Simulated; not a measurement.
# Se3Er2, a composed functional: a self-consistent calculation at fixed positions

Program: an electronic-structure code (development build), plane waves with its own PAW datasets. The cell is a crystal's, with a point defect. It was generated, and needn't be a real material.

## Input

Lengths are in Å, energies in eV and positions fractional. Keys for the starting density, mixing and convergence are left out.

```yaml
crystal:
  lattice:
    - [4.076082, -0.031136, 0.001536]
    - [-0.031136, 4.045225, 0.056723]
    - [0.003133, 0.115729, 8.074535]
  atoms:
    - { symbol: Se, position: [0.027586, 0.993443, 0.01204] }
    - { symbol: Se, position: [0.469637, 0.519185, 0.002128] }
    - { symbol: Se, position: [0.949877, 0.496507, 0.353623] }
    - { symbol: Er, position: [0.483343, 0.980759, 0.23848] }
    - { symbol: Er, position: [0.961008, 0.547453, 0.732004] }
kpoints:
  mp_grid: { grid: [5, 5, 3], shift: [0.0, 0.0, 0.0] }
magnetization:
  spin_polarized: false
scf:
  occupations: { method: fermi_dirac }
  lower_state_search: "off"
hamiltonian:
  pseudopotentials: { kind: paw }
  xc:
    exchange: { pbe: { weight: 1.0, kappa: 1.292, mu: 0.2428 } }
    correlation: pbe
basis:
  ecutwfc: 420
```

## Result

- Free energy: -40716.9796 eV per cell, -8143.3959 eV per atom (its zero depends on the PAW datasets)
- Energy extrapolated to zero smearing: -40716.4417 eV per cell
- Valence electrons: 92
- k-points at the start of the run: 38
- Spin: not polarised

Electrons near each atom are the smooth valence density's integral over a sphere (radii in Å: Se 1.40, Er 1.40). The spheres may overlap, only waves up to 11 Å⁻¹ are summed, and the values aren't ionic charges.

| Atom | Electrons |
|---|---|
| Se 1 | 15.13 |
| Se 2 | 15.12 |
| Se 3 | 15.06 |
| Er 4 | 20.13 |
| Er 5 | 19.96 |

Long-wave Fourier components of the smooth valence density, as its integral over the cell times exp(-iG·r), in electrons:

| h k l | d, Å | Re | Im |
|---|---|---|---|
| 0 0 1 | 8.072 | 20.1 | -13.6 |
| 1 0 0 | 4.076 | 11.9 | 1.76 |
| 0 1 0 | 4.044 | -12.2 | 8.83 |
| 0 0 2 | 4.036 | -11.4 | 4.02 |
| 0 1 1 | 3.657 | 7.54 | -20.9 |
| 1 0 1 | 3.640 | -12.8 | 14.6 |
| 1 0 -1 | 3.637 | -7.30 | -29.1 |
| 0 1 -1 | 3.575 | 13.3 | 24.1 |
| 0 1 2 | 2.898 | 3.55 | -14.7 |
| 1 -1 0 | 2.893 | -16.1 | -9.28 |
| 1 0 2 | 2.869 | -5.18 | 0.94 |
| 1 0 -2 | 2.866 | 0.75 | -14.0 |
| 1 1 0 | 2.849 | -16.8 | -6.55 |
| 0 1 -2 | 2.817 | 0.57 | 6.47 |

This state isn't known to be the ground state.
